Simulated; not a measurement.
# Fe2N2, PBE: a self-consistent calculation at fixed positions

Program: an electronic-structure code (development build), plane waves with its own PAW datasets. The cell is a known structure type with other elements put in, at an estimated volume. It was generated, and needn't be a real material.

## Input

Lengths are in Å, energies in eV and positions fractional. Keys for the starting density, mixing and convergence are left out.

```yaml
crystal:
  lattice:
    - [0.0, 4.20366, 4.20366]
    - [2.10183, 0.0, 2.10183]
    - [2.10183, 2.10183, 0.0]
  atoms:
    - { symbol: Fe, position: [0.0, 0.0, 0.0], spin: 3.31, spin_axis: [0.0, 0.0, 1.0] }
    - { symbol: "N", position: [0.25, 0.5, 0.5] }
    - { symbol: Fe, position: [0.5, 0.0, 0.0], spin: 3.31, spin_axis: [0.86603, 0.0, -0.5] }
    - { symbol: "N", position: [0.75, 0.5, 0.5] }
kpoints:
  mp_grid: { grid: [4, 7, 7], shift: [0.0, 0.5, 0.5] }
magnetization:
  noncollinear: true
  spin_orbit: false
scf:
  occupations: { method: fermi_dirac, width: 0.038 }
hamiltonian:
  pseudopotentials: { kind: paw }
  xc: pbe
basis:
  ecutwfc: 420
```

## Result

The moments were held by a constraint that the input above leaves out: spin_locking {"lock_directions": true}.

- Free energy: -9727.5452 eV per cell, -2431.8863 eV per atom (its zero depends on the PAW datasets)
- Energy extrapolated to zero smearing: -9727.5347 eV per cell
- Valence electrons: 42
- k-points at the start of the run: 60
- Spin: spinor wavefunctions
- Total spin moment of the cell: about (2.6, 0.0, 1.5) μB

Electrons near each atom are the smooth valence density's integral over a sphere (radii in Å: Fe 1.40, N 1.02). The spheres may overlap, only waves up to 11 Å⁻¹ are summed, and the values aren't ionic charges. The spin moments are the program's own, under a smooth weight round each atom that overlaps its neighbours', so an atom can show some of a neighbour's spin and they needn't add up to the total.

| Atom | Electrons | Spin moment (x, y, z), μB |
|---|---|---|
| Fe 1 | 15.94 | 0.03, 0.00, 2.63 |
| N 2 | 4.86 | 0.24, 0.00, 0.14 |
| Fe 3 | 15.94 | 2.29, 0.00, -1.29 |
| N 4 | 4.86 | 0.24, 0.00, 0.14 |

Long-wave Fourier components of the smooth valence density, as its integral over the cell times exp(-iG·r), in electrons:

| h k l | d, Å | Re | Im |
|---|---|---|---|
| 0 0 1 | 2.427 | 14.3 | 0.00 |
| 0 1 0 | 2.427 | 14.3 | 0.00 |
| 2 0 0 | 2.427 | 14.3 | 0.00 |
| 2 1 1 | 2.427 | 14.3 | 0.00 |
| 0 1 1 | 2.102 | 22.0 | 0.00 |
| 2 0 1 | 2.102 | 22.0 | 0.00 |
| 2 1 0 | 2.102 | 22.0 | 0.00 |
| 0 1 -1 | 1.486 | 13.7 | 0.00 |
| 2 0 -1 | 1.486 | 13.7 | 0.00 |
| 2 1 2 | 1.486 | 13.7 | 0.00 |
| 2 2 1 | 1.486 | 13.7 | 0.00 |
| 2 -1 0 | 1.486 | 13.7 | 0.00 |
| 4 1 1 | 1.486 | 13.7 | 0.00 |
| 0 1 2 | 1.268 | 7.83 | 0.00 |
